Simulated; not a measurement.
# Sb2Au2Na4, r2SCAN: a self-consistent calculation at fixed positions

Program: an electronic-structure code (development build), plane waves with its own PAW datasets. The cell is a known structure type with other elements put in, at an estimated volume, with no exact symmetry. It was generated, and needn't be a real material.

## Input

Lengths are in Å, energies in eV and positions fractional. Keys for the starting density, mixing and convergence are left out.

```yaml
crystal:
  lattice:
    - [4.77926477, 3.89523103, 0.03023708]
    - [4.73407375, -3.83977798, -0.01536519]
    - [-0.00936153, -0.03522375, -5.98425663]
  atoms:
    - { symbol: Sb, position: [0.225618, 0.766529, 0.751131] }
    - { symbol: Sb, position: [0.822866, 0.209543, 0.23329] }
    - { symbol: Au, position: [0.488049, 0.479854, 0.961453] }
    - { symbol: Au, position: [0.492252, 0.505645, 0.467829] }
    - { symbol: Na, position: [0.646094, 0.872467, 0.792383] }
    - { symbol: Na, position: [0.372405, 0.011738, 0.200028] }
    - { symbol: Na, position: [0.01413, 0.631786, 0.208724] }
    - { symbol: Na, position: [0.981527, 0.295124, 0.764525] }
kpoints:
  mp_grid: { grid: [3, 3, 3], shift: [0.5, 0.5, 0.0] }
magnetization:
  spin_polarized: false
scf:
  occupations: { method: fermi_dirac, width: 0.0161 }
  lower_state_search: "off"
hamiltonian:
  pseudopotentials: { kind: paw }
  xc: r2scan
basis:
  ecutwfc: 500
```

## Result

- Free energy: -45283.1354 eV per cell, -5660.3919 eV per atom (its zero depends on the PAW datasets)
- Energy extrapolated to zero smearing: -45283.1354 eV per cell
- Valence electrons: 104
- k-points at the start of the run: 14
- Spin: not polarised

Electrons near each atom are the smooth valence density's integral over a sphere (radii in Å: Sb 1.40, Au 1.40, Na 1.40). The spheres may overlap, only waves up to 11 Å⁻¹ are summed, and the values aren't ionic charges.

| Atom | Electrons |
|---|---|
| Sb 1 | 13.31 |
| Sb 2 | 13.14 |
| Au 3 | 17.94 |
| Au 4 | 17.83 |
| Na 5 | 8.28 |
| Na 6 | 8.20 |
| Na 7 | 8.24 |
| Na 8 | 8.22 |

Long-wave Fourier components of the smooth valence density, as the integral over the cell of the density times exp(-iG·r), in electrons:

| h k l | d, Å | Re | Im |
|---|---|---|---|
| 1 0 0 | 6.036 | -20.1 | -2.40 |
| 0 0 1 | 5.984 | 8.72 | 1.04 |
| 0 1 0 | 5.967 | -22.8 | 2.20 |
| 1 1 0 | 4.756 | 35.1 | -4.22 |
| 1 0 -1 | 4.273 | -8.67 | 3.50 |
| 0 1 1 | 4.241 | -12.1 | -2.88 |
| 1 0 1 | 4.226 | 9.58 | -2.66 |
| 0 1 -1 | 4.210 | 17.5 | 0.04 |
| 1 -1 0 | 3.867 | -2.21 | 8.21 |
| 1 1 -1 | 3.729 | -7.99 | -0.18 |
| 1 1 1 | 3.718 | 0.01 | 3.81 |
| 1 -1 -1 | 3.265 | 9.56 | -7.28 |
| 1 -1 1 | 3.231 | -16.7 | 4.41 |
| 2 0 0 | 3.018 | 20.6 | 7.94 |

This state isn't known to be the ground state.
